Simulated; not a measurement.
# Al3Si2Tb2, PBE: a self-consistent calculation at fixed positions

Program: an electronic-structure code (development build), plane waves with its own PAW datasets. The cell matches entry 1526742 of the Crystallography Open Database, at 1.023 times its volume per atom.

## Input

Lengths are in Å, energies in eV and positions fractional. Keys for the starting density, mixing and convergence are left out.

```yaml
crystal:
  lattice:
    - [5.13796659, 2.03815582, 0.0]
    - [5.13796659, -2.03815582, 0.0]
    - [1.28433545, 0.0, -6.54028833]
  atoms:
    - { symbol: Al, position: [0.0, 0.0, 0.0] }
    - { symbol: Al, position: [0.306, 0.306, 0.8662] }
    - { symbol: Al, position: [0.694, 0.694, 0.1338] }
    - { symbol: Si, position: [0.0931, 0.0931, 0.3596] }
    - { symbol: Si, position: [0.9069, 0.9069, 0.6404] }
    - { symbol: Tb, position: [0.61976, 0.61976, 0.67775], spin: 6.0 }
    - { symbol: Tb, position: [0.38024, 0.38024, 0.32225], spin: 6.0 }
kpoints:
  mp_grid: { grid: [5, 5, 3], shift: [0.0, 0.0, 0.0] }
magnetization:
  spin_polarized: true
scf:
  occupations: { method: fermi_dirac }
hamiltonian:
  pseudopotentials: { kind: paw }
  xc: pbe
basis:
  ecutwfc: 420
```

## Result

- Free energy: -22775.4536 eV per cell, -3253.6362 eV per atom (its zero depends on the PAW datasets)
- Energy extrapolated to zero smearing: -22775.2438 eV per cell
- Valence electrons: 55
- k-points at the start of the run: 24
- Spin: collinear
- Total spin moment of the cell: about 11.8 μB

Electrons near each atom are the smooth valence density's integral over a sphere (radii in Å: Al 1.40, Si 1.40, Tb 1.40). The spheres may overlap, only waves up to 11 Å⁻¹ are summed, and the values aren't ionic charges. The spin moments are the program's own, from other spheres that don't overlap.

| Atom | Electrons | Spin moment, μB |
|---|---|---|
| Al 1 | 2.04 | -0.03 |
| Al 2 | 2.07 | -0.02 |
| Al 3 | 2.07 | -0.02 |
| Si 4 | 3.49 | -0.02 |
| Si 5 | 3.49 | -0.02 |
| Tb 6 | 16.84 | 5.90 |
| Tb 7 | 16.84 | 5.90 |

Long-wave Fourier components of the smooth valence density, as its integral over the cell times exp(-iG·r), in electrons:

| h k l | d, Å | Re | Im |
|---|---|---|---|
| 0 0 1 | 6.540 | -13.6 | 0.00 |
| 1 1 0 | 5.042 | 3.15 | 0.00 |
| 1 1 1 | 4.427 | 19.7 | 0.00 |
| 0 1 0 | 3.779 | -16.3 | 0.00 |
| 1 0 0 | 3.779 | -16.3 | 0.00 |
| 1 1 -1 | 3.666 | -22.0 | 0.00 |
| 0 1 1 | 3.380 | -8.72 | 0.00 |
| 1 0 1 | 3.380 | -8.72 | 0.00 |
| 0 0 2 | 3.270 | -15.1 | 0.00 |
| 0 1 -1 | 3.174 | 21.6 | 0.00 |
| 1 0 -1 | 3.174 | 21.6 | 0.00 |
| 1 1 2 | 3.022 | -17.3 | 0.00 |
| 1 2 0 | 2.593 | 13.0 | 0.00 |
| 2 1 0 | 2.593 | 13.0 | 0.00 |

This state isn't known to be the ground state. An open f shell has many self-consistent states, and a run often ends in a higher one.
